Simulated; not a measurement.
# PrO6C3H3, a composed functional: a self-consistent calculation at fixed positions

Program: an electronic-structure code (development build), plane waves with its own PAW datasets. The cell is strained, with displaced atoms. It was generated, and needn't be a real material.

## Input

Lengths are in Å, energies in eV and positions fractional. Keys for the starting density, mixing and convergence are left out.

```yaml
crystal:
  lattice:
    - [5.39149, 3.101771, 1.434207]
    - [-5.338545, 3.040698, 1.365077]
    - [-0.026418, -6.130553, 1.372771]
  atoms:
    - { symbol: Pr, position: [0.493884, 0.49233, 0.48584] }
    - { symbol: O, position: [0.361778, 0.368944, 0.773944] }
    - { symbol: O, position: [0.766372, 0.367927, 0.367624] }
    - { symbol: O, position: [0.379112, 0.775784, 0.371697] }
    - { symbol: O, position: [0.055693, 0.065357, 0.809034] }
    - { symbol: O, position: [0.813249, 0.061267, 0.072218] }
    - { symbol: O, position: [0.062629, 0.813141, 0.057387] }
    - { symbol: C, position: [0.08007, 0.082431, 0.621205] }
    - { symbol: C, position: [0.643526, 0.102358, 0.099323] }
    - { symbol: C, position: [0.09837, 0.640715, 0.092771] }
    - { symbol: H, position: [0.878648, 0.878536, 0.347809] }
    - { symbol: H, position: [0.365209, 0.882401, 0.881605] }
    - { symbol: H, position: [0.862237, 0.333601, 0.857895] }
kpoints:
  mp_grid: { grid: [5, 5, 5], shift: [0.5, 0.0, 0.0] }
magnetization:
  spin_polarized: false
scf:
  occupations: { method: fermi_dirac }
  lower_state_search: "off"
hamiltonian:
  pseudopotentials: { kind: paw }
  xc: { exchange: pbe, correlation: vwn5 }
basis:
  ecutwfc: 420
```

## Result

- Free energy: -11275.6634 eV per cell, -867.3587 eV per atom (its zero depends on the PAW datasets)
- Energy extrapolated to zero smearing: -11275.4243 eV per cell
- Valence electrons: 64
- k-points at the start of the run: 63
- Spin: not polarised

Electrons near each atom are the smooth valence density's integral over a sphere (radii in Å: Pr 1.40, O 0.95, C 1.06, H 0.66). The spheres may overlap, only waves up to 11 Å⁻¹ are summed, and the values aren't ionic charges.

| Atom | Electrons |
|---|---|
| Pr 1 | 10.25 |
| O 2 | 5.92 |
| O 3 | 5.96 |
| O 4 | 5.89 |
| O 5 | 5.95 |
| O 6 | 5.96 |
| O 7 | 5.95 |
| C 8 | 5.37 |
| C 9 | 5.48 |
| C 10 | 5.16 |
| H 11 | 0.96 |
| H 12 | 0.93 |
| H 13 | 0.81 |

Long-wave Fourier components of the smooth valence density, as its integral over the cell times exp(-iG·r), in electrons:

| h k l | d, Å | Re | Im |
|---|---|---|---|
| 1 -1 0 | 5.364 | 7.96 | 0.65 |
| 1 0 -1 | 5.351 | 7.33 | -1.31 |
| 0 1 -1 | 5.299 | 7.55 | 0.10 |
| 1 0 0 | 3.827 | 0.87 | -1.78 |
| 0 0 1 | 3.791 | 0.62 | -2.93 |
| 0 1 0 | 3.789 | 1.28 | -2.49 |
| 1 -1 1 | 3.106 | -5.00 | 15.7 |
| 2 -1 -1 | 3.105 | -7.70 | -1.81 |
| 1 1 -1 | 3.099 | -4.57 | 16.9 |
| 1 -1 -1 | 3.086 | -4.67 | -15.8 |
| 1 -2 1 | 3.074 | -7.85 | 0.90 |
| 1 1 -2 | 3.067 | -7.67 | 1.20 |
| 2 -1 0 | 2.708 | -1.42 | -11.3 |
| 2 0 -1 | 2.704 | -2.60 | -11.0 |

This state isn't known to be the ground state.
